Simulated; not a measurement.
# W2Mg2, LDA with spin-orbit coupling: a self-consistent calculation at fixed positions

Program: an electronic-structure code (development build), plane waves with its own PAW datasets. The cell matches entry 9015083 of the Crystallography Open Database, at 1.048 times its volume per atom.

## Input

Lengths are in Å, energies in eV and positions fractional. Keys for the starting density, mixing and convergence are left out.

```yaml
crystal:
  lattice:
    - [4.753095, 0.0, 0.0]
    - [0.0, 5.748401, 0.0]
    - [0.028783, 0.0, 4.996762]
  atoms:
    - { symbol: W, position: [0.0, 0.182, 0.25], spin: 1, spin_axis: [0.00576, 0.0, 0.99998] }
    - { symbol: W, position: [0.0, 0.818, 0.75], spin: -1, spin_axis: [0.00576, 0.0, 0.99998] }
    - { symbol: Mg, position: [0.5, 0.68, 0.25] }
    - { symbol: Mg, position: [0.5, 0.32, 0.75] }
kpoints:
  mp_grid: { grid: [4, 3, 4], shift: [0.5, 0.0, 0.5] }
magnetization:
  noncollinear: true
  spin_orbit: true
scf:
  occupations: { method: fermi_dirac, width: 0.0902 }
hamiltonian:
  pseudopotentials: { kind: paw_fr }
  xc: lda
basis:
  ecutwfc: 420
```

## Result

- Free energy: -24098.3140 eV per cell, -6024.5785 eV per atom (its zero depends on the PAW datasets)
- Energy extrapolated to zero smearing: -24098.2429 eV per cell
- Valence electrons: 48
- k-points at the start of the run: 32
- Spin: spinor wavefunctions
- Total spin moment of the cell: about (0.0, 0.0, 0.0) μB

Electrons near each atom are the smooth valence density's integral over a sphere (radii in Å: W 1.40, Mg 1.40). The spheres may overlap, only waves up to 11 Å⁻¹ are summed, and the values aren't ionic charges. The spin moments are the program's own, under a smooth weight round each atom that overlaps its neighbours', so an atom can show some of a neighbour's spin and they needn't add up to the total.

| Atom | Electrons | Spin moment (x, y, z), μB |
|---|---|---|
| W 1 | 11.78 | 1.12, 0.00, 0.00 |
| W 2 | 11.78 | -1.12, 0.00, 0.00 |
| Mg 3 | 8.63 | -0.01, 0.00, 0.00 |
| Mg 4 | 8.63 | 0.01, 0.00, 0.00 |

Long-wave Fourier components of the smooth valence density, as its integral over the cell times exp(-iG·r), in electrons:

| h k l | d, Å | Re | Im |
|---|---|---|---|
| 0 1 0 | 5.748 | 2.15 | 0.00 |
| 1 0 0 | 4.753 | 4.41 | 0.00 |
| 0 1 1 | 3.771 | -2.38 | 0.00 |
| 0 1 -1 | 3.771 | 2.38 | 0.00 |
| 1 1 0 | 3.663 | 13.9 | 0.00 |
| 1 -1 0 | 3.663 | 13.9 | 0.00 |
| 1 1 1 | 2.961 | -25.4 | 0.00 |
| 1 -1 1 | 2.961 | 25.4 | 0.00 |
| 1 1 -1 | 2.948 | 25.3 | 0.00 |
| 1 -1 -1 | 2.948 | -25.3 | 0.00 |
| 0 2 0 | 2.874 | -17.6 | 0.00 |
| 0 0 2 | 2.498 | -24.3 | 0.00 |
| 0 2 1 | 2.491 | -18.6 | 0.00 |
| 0 2 -1 | 2.491 | 18.6 | 0.00 |

This state isn't known to be the ground state.
